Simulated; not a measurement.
# Al8P7, PBE: a self-consistent calculation at fixed positions

Program: an electronic-structure code (development build), plane waves with its own PAW datasets. The cell is a crystal's, with a point defect. It was generated, and needn't be a real material.

## Input

Lengths are in Å, energies in eV and positions fractional. Keys for the starting density, mixing and convergence are left out.

```yaml
crystal:
  lattice:
    - [0.0, 5.45048307, 5.45048307]
    - [5.45048307, 0.0, 5.45048307]
    - [5.45048307, 5.45048307, 0.0]
  atoms:
    - { symbol: Al, position: [0.0, 0.0, 0.0] }
    - { symbol: Al, position: [0.0, 0.0, 0.5] }
    - { symbol: Al, position: [0.0, 0.5, 0.0] }
    - { symbol: Al, position: [0.0, 0.5, 0.5], spin: 0.25 }
    - { symbol: Al, position: [0.5, 0.0, 0.0] }
    - { symbol: Al, position: [0.5, 0.0, 0.5], spin: 0.25 }
    - { symbol: Al, position: [0.5, 0.5, 0.0], spin: 0.25 }
    - { symbol: Al, position: [0.5, 0.5, 0.5], spin: 0.25 }
    - { symbol: P, position: [0.125, 0.125, 0.125] }
    - { symbol: P, position: [0.125, 0.125, 0.625] }
    - { symbol: P, position: [0.125, 0.625, 0.125] }
    - { symbol: P, position: [0.125, 0.625, 0.625] }
    - { symbol: P, position: [0.625, 0.125, 0.125] }
    - { symbol: P, position: [0.625, 0.125, 0.625] }
    - { symbol: P, position: [0.625, 0.625, 0.125] }
kpoints:
  mp_grid: { grid: [3, 3, 3], shift: [0.0, 0.0, 0.0] }
magnetization:
  spin_polarized: true
scf:
  occupations: { method: fermi_dirac }
hamiltonian:
  pseudopotentials: { kind: paw }
  xc: pbe
basis:
  ecutwfc: 420
total_charge: 2
```

## Result

- Free energy: -9606.0125 eV per cell, -640.4008 eV per atom (its zero depends on the PAW datasets)
- Energy extrapolated to zero smearing: -9605.9309 eV per cell
- Valence electrons: 57
- k-points at the start of the run: 4
- Spin: collinear, with every site's spin moment under 0.01 μB

Electrons near each atom are the smooth valence density's integral over a sphere (radii in Å: Al 1.40, P 1.39). The spheres may overlap, only waves up to 11 Å⁻¹ are summed, and the values aren't ionic charges.

| Atom | Electrons |
|---|---|
| Al 1 | 2.27 |
| Al 2 | 2.27 |
| Al 3 | 2.27 |
| Al 4 | 2.02 |
| Al 5 | 2.27 |
| Al 6 | 2.02 |
| Al 7 | 2.02 |
| Al 8 | 2.02 |
| P 9 | 4.68 |
| P 10 | 4.68 |
| P 11 | 4.68 |
| P 12 | 4.68 |
| P 13 | 4.68 |
| P 14 | 4.68 |
| P 15 | 4.68 |

Long-wave Fourier components of the smooth valence density, as its integral over the cell times exp(-iG·r), in electrons:

| h k l | d, Å | Re | Im |
|---|---|---|---|
| 0 0 1 | 6.294 | 3.02 | -2.97 |
| 0 1 0 | 6.294 | 3.02 | -2.97 |
| 1 0 0 | 6.294 | 3.02 | -2.97 |
| 1 1 1 | 6.294 | -3.02 | -2.97 |
| 0 1 1 | 5.450 | 0.00 | 3.88 |
| 1 0 1 | 5.450 | 0.00 | 3.88 |
| 1 1 0 | 5.450 | 0.00 | 3.88 |
| 0 1 -1 | 3.854 | -2.84 | 0.00 |
| 1 0 -1 | 3.854 | -2.84 | 0.00 |
| 1 1 2 | 3.854 | 2.84 | 0.00 |
| 1 2 1 | 3.854 | 2.84 | 0.00 |
| 1 -1 0 | 3.854 | -2.84 | 0.00 |
| 2 1 1 | 3.854 | 2.84 | 0.00 |
| 0 1 2 | 3.287 | -1.49 | -1.59 |

This state isn't known to be the ground state.
